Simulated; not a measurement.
# Cu4O8Ag4, PBE +U: a self-consistent calculation at fixed positions

Program: an electronic-structure code (development build), plane waves with its own PAW datasets. The cell matches entry 3000419 of the Crystallography Open Database, at 1.022 times its volume per atom.

## Input

Lengths are in Å, energies in eV and positions fractional. Keys for the starting density, mixing and convergence are left out.

```yaml
crystal:
  lattice:
    - [1.53036655, 2.65067142, 0.0]
    - [4.59109966, -2.65067142, 0.0]
    - [0.0, 0.0, 12.48364162]
  atoms:
    - { symbol: Cu, position: [0.0, 0.0, 0.0] }
    - { symbol: Cu, position: [0.5, 0.5, 0.0] }
    - { symbol: Cu, position: [0.0, 0.0, 0.5] }
    - { symbol: Cu, position: [0.5, 0.5, 0.5] }
    - { symbol: O, position: [0.0, 0.33333, 0.08333] }
    - { symbol: O, position: [0.5, 0.83333, 0.08333] }
    - { symbol: O, position: [0.0, 0.66667, 0.58333] }
    - { symbol: O, position: [0.5, 0.16667, 0.58333] }
    - { symbol: O, position: [0.0, 0.33333, 0.41667] }
    - { symbol: O, position: [0.5, 0.83333, 0.41667] }
    - { symbol: O, position: [0.0, 0.66667, 0.91667] }
    - { symbol: O, position: [0.5, 0.16667, 0.91667] }
    - { symbol: Ag, position: [0.0, 0.33333, 0.25] }
    - { symbol: Ag, position: [0.5, 0.83333, 0.25] }
    - { symbol: Ag, position: [0.0, 0.66667, 0.75] }
    - { symbol: Ag, position: [0.5, 0.16667, 0.75] }
kpoints:
  mp_grid: { grid: [6, 4, 2], shift: [0.5, 0.0, 0.0] }
magnetization:
  spin_polarized: true
scf:
  occupations: { method: fermi_dirac }
hamiltonian:
  pseudopotentials: { kind: paw }
  xc: pbe
  hubbard:
    projectors: all-electron-ortho-atomic
    sites: [{ species: Cu, l: d, u: 3.53, j: 0.85 }]
basis:
  ecutwfc: 420
```

## Result

- Free energy: -61384.9638 eV per cell, -3836.5602 eV per atom (its zero depends on the PAW datasets)
- Energy extrapolated to zero smearing: -61384.8706 eV per cell
- Valence electrons: 200
- k-points at the start of the run: 18
- Spin: collinear
- Total spin moment of the cell: about 7.0 μB

Electrons near each atom are the smooth valence density's integral over a sphere (radii in Å: Cu 1.40, O 0.95, Ag 1.40). The spheres may overlap, only waves up to 11 Å⁻¹ are summed, and the values aren't ionic charges. The spin moments are the program's own, from other spheres that don't overlap.

| Atom | Electrons | Spin moment, μB |
|---|---|---|
| Cu 1 | 18.82 | 0.82 |
| Cu 2 | 18.82 | 0.82 |
| Cu 3 | 18.82 | 0.82 |
| Cu 4 | 18.82 | 0.82 |
| O 5 | 5.59 | 0.41 |
| O 6 | 5.59 | 0.41 |
| O 7 | 5.59 | 0.41 |
| O 8 | 5.59 | 0.41 |
| O 9 | 5.59 | 0.41 |
| O 10 | 5.59 | 0.41 |
| O 11 | 5.59 | 0.41 |
| O 12 | 5.59 | 0.41 |
| Ag 13 | 18.06 | 0.06 |
| Ag 14 | 18.06 | 0.06 |
| Ag 15 | 18.06 | 0.06 |
| Ag 16 | 18.06 | 0.06 |

Long-wave Fourier components of the smooth valence density, as the integral over the cell of the density times exp(-iG·r), in electrons:

| h k l | d, Å | Re | Im |
|---|---|---|---|
| 0 0 2 | 6.242 | 24.7 | 0.00 |
| 0 0 4 | 3.121 | 92.2 | 0.00 |
| 0 2 0 | 2.651 | 15.4 | 0.00 |
| 1 1 0 | 2.651 | 15.4 | 0.00 |
| 1 -1 0 | 2.651 | 15.4 | 0.00 |
| 0 2 1 | 2.593 | 52.4 | 0.00 |
| 0 2 -1 | 2.593 | -52.4 | 0.00 |
| 1 -1 1 | 2.593 | 52.4 | 0.00 |
| 1 -1 -1 | 2.593 | -52.4 | 0.00 |
| 1 1 1 | 2.593 | -52.4 | 0.00 |
| 1 1 -1 | 2.593 | 52.4 | 0.00 |
| 0 2 2 | 2.440 | 65.5 | 0.00 |
| 0 2 -2 | 2.440 | 65.5 | 0.00 |
| 1 -1 2 | 2.440 | 65.5 | 0.00 |

This state isn't known to be the ground state.
